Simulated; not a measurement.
# C2H4Br2I2, r2SCAN: a self-consistent calculation at fixed positions

Program: an electronic-structure code (development build), plane waves with its own PAW datasets. The cell is a known structure type with other elements put in, at an estimated volume. It was generated, and needn't be a real material.

## Input

Lengths are in Å, energies in eV and positions fractional. Keys for the starting density, mixing and convergence are left out.

```yaml
crystal:
  lattice:
    - [7.998996, 0.0, 0.0]
    - [0.0, 4.902393, 0.0]
    - [-1.853919, 0.0, 5.637084]
  atoms:
    - { symbol: C, position: [0.1916, 0.8602, 0.3506] }
    - { symbol: C, position: [0.8084, 0.3602, 0.6494] }
    - { symbol: H, position: [0.15, 0.6089, 0.292] }
    - { symbol: H, position: [0.85, 0.1089, 0.708] }
    - { symbol: H, position: [0.265, 0.894, 0.572] }
    - { symbol: H, position: [0.735, 0.394, 0.428] }
    - { symbol: Br, position: [0.3661, 0.9939, 0.1699] }
    - { symbol: Br, position: [0.6339, 0.4939, 0.8301] }
    - { symbol: I, position: [0.014, 0.0425, 0.2628] }
    - { symbol: I, position: [0.986, 0.5425, 0.7372] }
kpoints:
  mp_grid: { grid: [3, 4, 3], shift: [0.5, 0.5, 0.5] }
magnetization:
  spin_polarized: false
scf:
  occupations: { method: fermi_dirac, width: 0.1033 }
  lower_state_search: "off"
hamiltonian:
  pseudopotentials: { kind: paw }
  xc: r2scan
basis:
  ecutwfc: 500
```

## Result

- Free energy: -21198.1723 eV per cell, -2119.8172 eV per atom (its zero depends on the PAW datasets)
- Energy extrapolated to zero smearing: -21198.1723 eV per cell
- Valence electrons: 60
- k-points at the start of the run: 10
- Spin: not polarised

Electrons near each atom are the smooth valence density's integral over a sphere (radii in Å: C 1.06, H 0.66, Br 1.40, I 1.40). The spheres may overlap, only waves up to 11 Å⁻¹ are summed, and the values aren't ionic charges.

| Atom | Electrons |
|---|---|
| C 1 | 4.49 |
| C 2 | 4.49 |
| H 3 | 0.66 |
| H 4 | 0.66 |
| H 5 | 0.68 |
| H 6 | 0.68 |
| Br 7 | 6.07 |
| Br 8 | 6.07 |
| I 9 | 15.90 |
| I 10 | 15.90 |

Long-wave Fourier components of the smooth valence density, as its integral over the cell times exp(-iG·r), in electrons:

| h k l | d, Å | Re | Im |
|---|---|---|---|
| 1 0 0 | 7.599 | 26.0 | 0.00 |
| 0 0 1 | 5.637 | -3.00 | 0.00 |
| 1 0 -1 | 5.407 | 7.91 | 0.00 |
| 1 1 0 | 4.119 | 5.51 | -12.2 |
| 1 -1 0 | 4.119 | -5.51 | -12.2 |
| 1 0 1 | 3.972 | -18.5 | 0.00 |
| 2 0 0 | 3.799 | 16.8 | 0.00 |
| 2 0 -1 | 3.738 | 2.96 | 0.00 |
| 0 1 1 | 3.699 | -1.99 | -30.8 |
| 0 1 -1 | 3.699 | 1.99 | 30.8 |
| 1 1 -1 | 3.632 | 1.36 | 18.4 |
| 1 -1 -1 | 3.632 | -1.36 | 18.4 |
| 1 1 1 | 3.086 | -6.90 | -16.5 |
| 1 -1 1 | 3.086 | 6.90 | -16.5 |

This state isn't known to be the ground state.
